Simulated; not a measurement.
# Bi2Cr2O6, r2SCAN: a self-consistent calculation at fixed positions

Program: an electronic-structure code (development build), plane waves with its own PAW datasets. The cell is a known structure type with other elements put in, at an estimated volume, with no exact symmetry. It was generated, and needn't be a real material.

## Input

Lengths are in Å, energies in eV and positions fractional. Keys for the starting density, mixing and convergence are left out.

```yaml
crystal:
  lattice:
    - [5.58363672, 0.0, 0.0]
    - [-4.987e-05, 3.30351568, -4.56591849]
    - [-2.79171811, 1.59274141, 4.56591849]
  atoms:
    - { symbol: Bi, position: [0.0863, 0.54186, 0.73753] }
    - { symbol: Bi, position: [0.5868, 0.0422, 0.7379] }
    - { symbol: Cr, position: [0.3075, 0.2047, 0.1768] }
    - { symbol: Cr, position: [0.8055, 0.7033, 0.179] }
    - { symbol: O, position: [0.016, 0.408, 0.206] }
    - { symbol: O, position: [0.464, 0.393, 0.041] }
    - { symbol: O, position: [0.529, 0.903, 0.064] }
    - { symbol: O, position: [0.633, 0.4, 0.663] }
    - { symbol: O, position: [0.984, 0.888, 0.652] }
    - { symbol: O, position: [0.116, 0.885, 0.204] }
kpoints:
  mp_grid: { grid: [4, 4, 5], shift: [0.5, 0.0, 0.0] }
magnetization:
  spin_polarized: false
scf:
  occupations: { method: methfessel_paxton, width: 0.0182 }
  lower_state_search: "off"
hamiltonian:
  pseudopotentials: { kind: paw }
  xc: r2scan
basis:
  ecutwfc: 500
```

## Result

- Free energy: -34996.4883 eV per cell, -3499.6488 eV per atom (its zero depends on the PAW datasets)
- Energy extrapolated to zero smearing: -34996.4883 eV per cell
- Valence electrons: 94
- k-points at the start of the run: 40
- Spin: not polarised

Electrons near each atom are the smooth valence density's integral over a sphere (radii in Å: Bi 1.40, Cr 1.40, O 0.95). The spheres may overlap, only waves up to 11 Å⁻¹ are summed, and the values aren't ionic charges.

| Atom | Electrons |
|---|---|
| Bi 1 | 12.66 |
| Bi 2 | 12.63 |
| Cr 3 | 13.64 |
| Cr 4 | 14.02 |
| O 5 | 5.70 |
| O 6 | 5.71 |
| O 7 | 5.70 |
| O 8 | 5.70 |
| O 9 | 5.72 |
| O 10 | 5.71 |

Long-wave Fourier components of the smooth valence density, as the integral over the cell of the density times exp(-iG·r), in electrons:

| h k l | d, Å | Re | Im |
|---|---|---|---|
| 0 1 0 | 4.623 | -0.63 | 0.60 |
| 1 0 0 | 4.566 | 0.47 | 0.24 |
| 1 0 -1 | 4.566 | -1.02 | 0.26 |
| 0 1 -1 | 4.566 | -1.02 | -0.26 |
| 0 0 1 | 3.967 | 14.8 | -4.24 |
| 1 -1 0 | 3.966 | 0.63 | -15.9 |
| 1 1 -1 | 3.966 | 3.17 | -14.1 |
| 1 1 0 | 2.818 | -21.5 | 13.5 |
| 1 -1 -1 | 2.818 | 14.1 | 19.7 |
| 0 2 -1 | 2.818 | -7.76 | -22.9 |
| 1 -1 1 | 2.792 | -3.51 | -21.3 |
| 1 1 -2 | 2.792 | 13.2 | -18.4 |
| 2 0 -1 | 2.792 | -21.0 | -8.05 |
| 0 1 1 | 2.406 | 0.46 | -0.84 |

This state isn't known to be the ground state. Spin polarisation was switched off, and a magnetic state may lie much lower.
